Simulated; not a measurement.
# Fe2O6La2, PBE +U: a self-consistent calculation at fixed positions

Program: an electronic-structure code (development build), plane waves with its own PAW datasets. The cell is a known structure type with other elements put in, at an estimated volume. It was generated, and needn't be a real material.

## Input

Lengths are in Å, energies in eV and positions fractional. Keys for the starting density, mixing and convergence are left out.

```yaml
crystal:
  lattice:
    - [0.0, 4.09859203, 4.09859203]
    - [4.09859203, 0.0, 4.09859203]
    - [4.09859203, 4.09859203, 0.0]
  atoms:
    - { symbol: Fe, position: [0.0, 0.0, 0.0], spin: 5.0 }
    - { symbol: Fe, position: [0.5, 0.5, 0.5], spin: 5.0 }
    - { symbol: O, position: [0.75, 0.25, 0.25] }
    - { symbol: O, position: [0.25, 0.75, 0.75] }
    - { symbol: O, position: [0.25, 0.75, 0.25] }
    - { symbol: O, position: [0.75, 0.25, 0.75] }
    - { symbol: O, position: [0.25, 0.25, 0.75] }
    - { symbol: O, position: [0.75, 0.75, 0.25] }
    - { symbol: La, position: [0.25, 0.25, 0.25] }
    - { symbol: La, position: [0.75, 0.75, 0.75] }
kpoints:
  mp_grid: { grid: [4, 4, 4], shift: [0.0, 0.0, 0.0] }
magnetization:
  spin_polarized: true
scf:
  occupations: { method: fermi_dirac }
hamiltonian:
  pseudopotentials: { kind: paw }
  xc: pbe
  hubbard:
    projectors: all-electron-ortho-atomic
    sites: [{ species: Fe, l: d, u_eff: 4.03 }]
basis:
  ecutwfc: 420
```

## Result

- Free energy: -24870.0342 eV per cell, -2487.0034 eV per atom (its zero depends on the PAW datasets)
- Energy extrapolated to zero smearing: -24870.0342 eV per cell
- Valence electrons: 90
- k-points at the start of the run: 36 (the crystal's symmetry wasn't imposed)
- Spin: collinear
- Total spin moment of the cell: about 0.0 μB

Electrons near each atom are the smooth valence density's integral over a sphere (radii in Å: Fe 1.40, O 0.95, La 1.40). The spheres may overlap, only waves up to 11 Å⁻¹ are summed, and the values aren't ionic charges. The spin moments are the program's own, from other spheres that don't overlap.

| Atom | Electrons | Spin moment, μB |
|---|---|---|
| Fe 1 | 15.64 | -3.87 |
| Fe 2 | 15.64 | 3.87 |
| O 3 | 5.63 | 0.00 |
| O 4 | 5.63 | 0.00 |
| O 5 | 5.63 | 0.00 |
| O 6 | 5.63 | 0.00 |
| O 7 | 5.63 | 0.00 |
| O 8 | 5.63 | 0.00 |
| La 9 | 7.97 | 0.00 |
| La 10 | 7.97 | 0.00 |

Long-wave Fourier components of the smooth valence density, as the integral over the cell of the density times exp(-iG·r), in electrons:

| h k l | d, Å | Re | Im |
|---|---|---|---|
| 0 1 1 | 4.099 | 24.2 | 0.00 |
| 1 0 1 | 4.099 | 24.2 | 0.00 |
| 1 1 0 | 4.099 | 24.2 | 0.00 |
| 0 1 -1 | 2.898 | 20.5 | 0.00 |
| 1 0 -1 | 2.898 | 20.5 | 0.00 |
| 1 1 2 | 2.898 | 20.5 | 0.00 |
| 1 2 1 | 2.898 | 20.5 | 0.00 |
| 1 -1 0 | 2.898 | 20.5 | 0.00 |
| 2 1 1 | 2.898 | 20.5 | 0.00 |
| 0 0 2 | 2.366 | -7.96 | 0.00 |
| 0 2 0 | 2.366 | -7.96 | 0.00 |
| 2 0 0 | 2.366 | -7.96 | 0.00 |
| 2 2 2 | 2.366 | -7.96 | 0.00 |
| 0 2 2 | 2.049 | 38.8 | 0.00 |

This state isn't known to be the ground state.
